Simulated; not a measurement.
# Ga2Cd, a composed functional: a self-consistent calculation at fixed positions

Program: an electronic-structure code (development build), plane waves with its own PAW datasets. The cell is a known structure type with other elements put in, then strained and with its atoms displaced. It was generated, and needn't be a real material.

## Input

Lengths are in Å, energies in eV and positions fractional. Keys for the starting density, mixing and convergence are left out.

```yaml
crystal:
  lattice:
    - [3.062141, -0.077666, 0.024085]
    - [-0.077666, 3.01231, 0.000761]
    - [0.049693, 0.00157, 6.27989]
  atoms:
    - { symbol: Ga, position: [0.516538, 0.49379, 0.300588] }
    - { symbol: Ga, position: [0.513393, 0.503496, 0.700752] }
    - { symbol: Cd, position: [0.985531, 0.011012, 0.001611] }
kpoints:
  mp_grid: { grid: [6, 6, 3], shift: [0.0, 0.0, 0.0] }
magnetization:
  spin_polarized: false
scf:
  occupations: { method: fermi_dirac }
  lower_state_search: "off"
hamiltonian:
  pseudopotentials: { kind: paw }
  xc: { exchange: { b88: 0.62, rpbe: 0.38 }, correlation: pbe }
basis:
  ecutwfc: 420
```

## Result

- Free energy: -15851.1031 eV per cell, -5283.7010 eV per atom (its zero depends on the PAW datasets)
- Energy extrapolated to zero smearing: -15851.0877 eV per cell
- Valence electrons: 46
- k-points at the start of the run: 56
- Spin: not polarised

Electrons near each atom are the smooth valence density's integral over a sphere (radii in Å: Ga 1.40, Cd 1.40). The spheres may overlap, only waves up to 11 Å⁻¹ are summed, and the values aren't ionic charges.

| Atom | Electrons |
|---|---|
| Ga 1 | 11.97 |
| Ga 2 | 11.97 |
| Cd 3 | 18.88 |

Long-wave Fourier components of the smooth valence density, as its integral over the cell times exp(-iG·r), in electrons:

| h k l | d, Å | Re | Im |
|---|---|---|---|
| 0 0 1 | 6.279 | 10.7 | -0.15 |
| 0 0 2 | 3.140 | -1.17 | -0.15 |
| 1 0 0 | 3.059 | -4.67 | 2.96 |
| 0 1 0 | 3.009 | -4.70 | -1.09 |
| 1 0 1 | 2.767 | 18.1 | 0.49 |
| 1 0 -1 | 2.733 | 17.6 | 0.81 |
| 0 1 1 | 2.715 | 17.2 | -0.97 |
| 0 1 -1 | 2.713 | 18.2 | -0.67 |
| 1 0 2 | 2.208 | 22.2 | -0.50 |
| 1 -1 0 | 2.202 | 25.0 | 0.12 |
| 1 0 -2 | 2.174 | 22.0 | 0.10 |
| 0 1 2 | 2.174 | 22.3 | -0.90 |
| 0 1 -2 | 2.171 | 21.7 | -0.30 |
| 0 0 3 | 2.093 | 21.2 | -0.44 |

This state isn't known to be the ground state.
